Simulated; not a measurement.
# LaFeO2, r2SCAN: a self-consistent calculation at fixed positions

Program: an electronic-structure code (development build), plane waves with its own PAW datasets. The cell is a known structure type with other elements put in, then strained and with its atoms displaced. It was generated, and needn't be a real material.

## Input

Lengths are in Å, energies in eV and positions fractional. Keys for the starting density, mixing and convergence are left out.

```yaml
crystal:
  lattice:
    - [4.084036, -0.011655, 0.010619]
    - [-0.011655, 4.062795, 0.013452]
    - [0.009245, 0.011712, 3.532705]
  atoms:
    - { symbol: La, position: [0.492257, 0.464565, 0.55329] }
    - { symbol: Fe, position: [0.002142, 0.981486, 0.050352] }
    - { symbol: O, position: [0.527445, 0.977963, 0.984452] }
    - { symbol: O, position: [0.045695, 0.477111, 0.025646] }
kpoints:
  mp_grid: { grid: [5, 5, 5], shift: [0.0, 0.0, 0.0] }
magnetization:
  spin_polarized: true
scf:
  occupations: { method: gaussian, width: 0.0972 }
hamiltonian:
  pseudopotentials: { kind: paw }
  xc: r2scan
basis:
  ecutwfc: 500
```

## Result

- Free energy: -11891.7117 eV per cell, -2972.9279 eV per atom (its zero depends on the PAW datasets)
- Energy extrapolated to zero smearing: -11891.7087 eV per cell
- Valence electrons: 39
- k-points at the start of the run: 63
- Spin: collinear
- Total spin moment of the cell: about 3.2 μB

Electrons near each atom are the smooth valence density's integral over a sphere (radii in Å: La 1.40, Fe 1.40, O 0.95). The spheres may overlap, only waves up to 11 Å⁻¹ are summed, and the values aren't ionic charges. The spin moments are the program's own, from other spheres that don't overlap.

| Atom | Electrons | Spin moment, μB |
|---|---|---|
| La 1 | 8.17 | -0.05 |
| Fe 2 | 15.67 | 3.06 |
| O 3 | 5.71 | 0.10 |
| O 4 | 5.71 | 0.10 |

Long-wave Fourier components of the smooth valence density, as its integral over the cell times exp(-iG·r), in electrons:

| h k l | d, Å | Re | Im |
|---|---|---|---|
| 1 0 0 | 4.084 | 6.93 | -1.08 |
| 0 1 0 | 4.063 | 7.16 | 0.16 |
| 0 0 1 | 3.533 | 16.6 | -2.44 |
| 1 -1 0 | 2.889 | 6.64 | 1.10 |
| 1 1 0 | 2.872 | 5.83 | 2.92 |
| 1 0 1 | 2.679 | 12.7 | -5.86 |
| 0 1 1 | 2.675 | 13.4 | -1.43 |
| 1 0 -1 | 2.665 | 13.1 | 4.95 |
| 0 1 -1 | 2.657 | 12.4 | 5.01 |
| 1 1 1 | 2.238 | 0.14 | -0.99 |
| 1 -1 -1 | 2.237 | 0.46 | 3.78 |
| 1 -1 1 | 2.235 | 0.21 | -0.31 |
| 1 1 -1 | 2.219 | -0.19 | 3.01 |
| 2 0 0 | 2.042 | 15.8 | -2.85 |

This state isn't known to be the ground state.
